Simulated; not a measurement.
# YAlF5, r2SCAN: a self-consistent calculation at fixed positions

Program: an electronic-structure code (development build), plane waves with its own PAW datasets. The cell is a known structure type with other elements put in, then strained and with its atoms displaced. It was generated, and needn't be a real material.

## Input

Lengths are in Å, energies in eV and positions fractional. Keys for the starting density, mixing and convergence are left out.

```yaml
crystal:
  lattice:
    - [-0.008868, -0.009207, 3.802917]
    - [3.977888, -3.320459, 1.900225]
    - [3.98562, 3.319098, -1.918745]
  atoms:
    - { symbol: "Y", position: [0.91086, 0.01174, 0.979372] }
    - { symbol: Al, position: [0.065959, 0.433463, 0.513836] }
    - { symbol: F, position: [0.974211, 0.754017, 0.737701] }
    - { symbol: F, position: [0.982603, 0.230331, 0.292684] }
    - { symbol: F, position: [0.452121, 0.531942, 0.496838] }
    - { symbol: F, position: [0.66515, 0.75643, 0.214655] }
    - { symbol: F, position: [0.317177, 0.161871, 0.837101] }
kpoints:
  mp_grid: { grid: [6, 4, 4], shift: [0.5, 0.5, 0.0] }
magnetization:
  spin_polarized: false
scf:
  occupations: { method: cold, width: 0.0525 }
  lower_state_search: "off"
hamiltonian:
  pseudopotentials: { kind: paw }
  xc: r2scan
basis:
  ecutwfc: 500
```

## Result

- Free energy: -8457.8148 eV per cell, -1208.2593 eV per atom (its zero depends on the PAW datasets)
- Energy extrapolated to zero smearing: -8457.8147 eV per cell
- Valence electrons: 49
- k-points at the start of the run: 48
- Spin: not polarised

Electrons near each atom are the smooth valence density's integral over a sphere (radii in Å: Y 1.40, Al 1.40, F 0.96). The spheres may overlap, only waves up to 11 Å⁻¹ are summed, and the values aren't ionic charges.

| Atom | Electrons |
|---|---|
| Y 1 | 9.20 |
| Al 2 | 3.33 |
| F 3 | 6.77 |
| F 4 | 6.84 |
| F 5 | 6.78 |
| F 6 | 6.74 |
| F 7 | 6.86 |

Long-wave Fourier components of the smooth valence density, as its integral over the cell times exp(-iG·r), in electrons:

| h k l | d, Å | Re | Im |
|---|---|---|---|
| 0 1 0 | 5.096 | 4.84 | 1.27 |
| 0 0 1 | 5.095 | 2.48 | 0.45 |
| 0 1 1 | 3.982 | 13.5 | 1.33 |
| 1 0 -1 | 3.438 | -2.44 | 1.45 |
| 1 1 0 | 3.425 | 0.22 | 0.04 |
| 0 1 -1 | 3.315 | 14.5 | -4.15 |
| 1 1 -1 | 3.306 | 8.98 | 3.49 |
| 1 0 0 | 3.292 | 5.90 | 2.50 |
| 1 0 -2 | 2.548 | -12.2 | -4.26 |
| 0 2 0 | 2.548 | -8.15 | -7.45 |
| 0 0 2 | 2.547 | -6.77 | 5.38 |
| 1 -1 -1 | 2.542 | -14.2 | -1.97 |
| 1 2 0 | 2.539 | -11.5 | -0.68 |
| 1 1 1 | 2.532 | -16.4 | 0.24 |

This state isn't known to be the ground state.
